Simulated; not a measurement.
# In2Nb2O8, PBE: a self-consistent calculation at fixed positions

Program: an electronic-structure code (development build), plane waves with its own PAW datasets. The cell is strained, with displaced atoms. It was generated, and needn't be a real material.

## Input

Lengths are in Å, energies in eV and positions fractional. Keys for the starting density, mixing and convergence are left out.

```yaml
crystal:
  lattice:
    - [5.206288, -0.009279, 0.040761]
    - [-0.01041, 5.835773, 0.006417]
    - [-0.058206, 0.005548, 4.826046]
  atoms:
    - { symbol: In, position: [0.251472, 0.319216, 0.505401] }
    - { symbol: In, position: [0.746477, 0.679336, 0.510676] }
    - { symbol: Nb, position: [0.240019, 0.823014, 0.996851] }
    - { symbol: Nb, position: [0.749112, 0.175911, 0.003854] }
    - { symbol: O, position: [0.89961, 0.386017, 0.259555] }
    - { symbol: O, position: [0.598856, 0.378327, 0.739924] }
    - { symbol: O, position: [0.095916, 0.628544, 0.739015] }
    - { symbol: O, position: [0.406336, 0.620075, 0.249402] }
    - { symbol: O, position: [0.441443, 0.09615, 0.218752] }
    - { symbol: O, position: [0.061495, 0.107803, 0.783051] }
    - { symbol: O, position: [0.561793, 0.892067, 0.793338] }
    - { symbol: O, position: [0.933111, 0.893739, 0.217771] }
kpoints:
  mp_grid: { grid: [4, 3, 4], shift: [0.5, 0.5, 0.0] }
magnetization:
  spin_polarized: false
scf:
  occupations: { method: fermi_dirac }
  lower_state_search: "off"
hamiltonian:
  pseudopotentials: { kind: paw }
  xc: pbe
basis:
  ecutwfc: 420
```

## Result

- Free energy: -24846.5415 eV per cell, -2070.5451 eV per atom (its zero depends on the PAW datasets)
- Energy extrapolated to zero smearing: -24846.5415 eV per cell
- Valence electrons: 100
- k-points at the start of the run: 24
- Spin: not polarised

Electrons near each atom are the smooth valence density's integral over a sphere (radii in Å: In 1.40, Nb 1.40, O 0.95). The spheres may overlap, only waves up to 11 Å⁻¹ are summed, and the values aren't ionic charges.

| Atom | Electrons |
|---|---|
| In 1 | 11.54 |
| In 2 | 11.60 |
| Nb 3 | 12.12 |
| Nb 4 | 11.99 |
| O 5 | 5.73 |
| O 6 | 5.75 |
| O 7 | 5.78 |
| O 8 | 5.73 |
| O 9 | 5.75 |
| O 10 | 5.77 |
| O 11 | 5.77 |
| O 12 | 5.76 |

Long-wave Fourier components of the smooth valence density, as its integral over the cell times exp(-iG·r), in electrons:

| h k l | d, Å | Re | Im |
|---|---|---|---|
| 0 1 0 | 5.836 | 1.64 | 0.63 |
| 1 0 0 | 5.206 | 0.03 | 0.58 |
| 0 0 1 | 4.826 | 2.75 | 0.82 |
| 1 -1 0 | 3.892 | -1.81 | -0.59 |
| 1 1 0 | 3.878 | 2.10 | 0.11 |
| 0 1 1 | 3.723 | 18.4 | 0.19 |
| 0 1 -1 | 3.715 | 18.9 | 0.87 |
| 1 0 -1 | 3.547 | -0.25 | -0.32 |
| 1 0 1 | 3.532 | 0.54 | 0.37 |
| 1 -1 -1 | 3.037 | -24.8 | -0.63 |
| 1 1 -1 | 3.026 | 24.2 | 0.54 |
| 1 -1 1 | 3.023 | -23.6 | 1.28 |
| 1 1 1 | 3.021 | 24.3 | 0.17 |
| 0 2 0 | 2.918 | -11.8 | 0.01 |

This state isn't known to be the ground state.
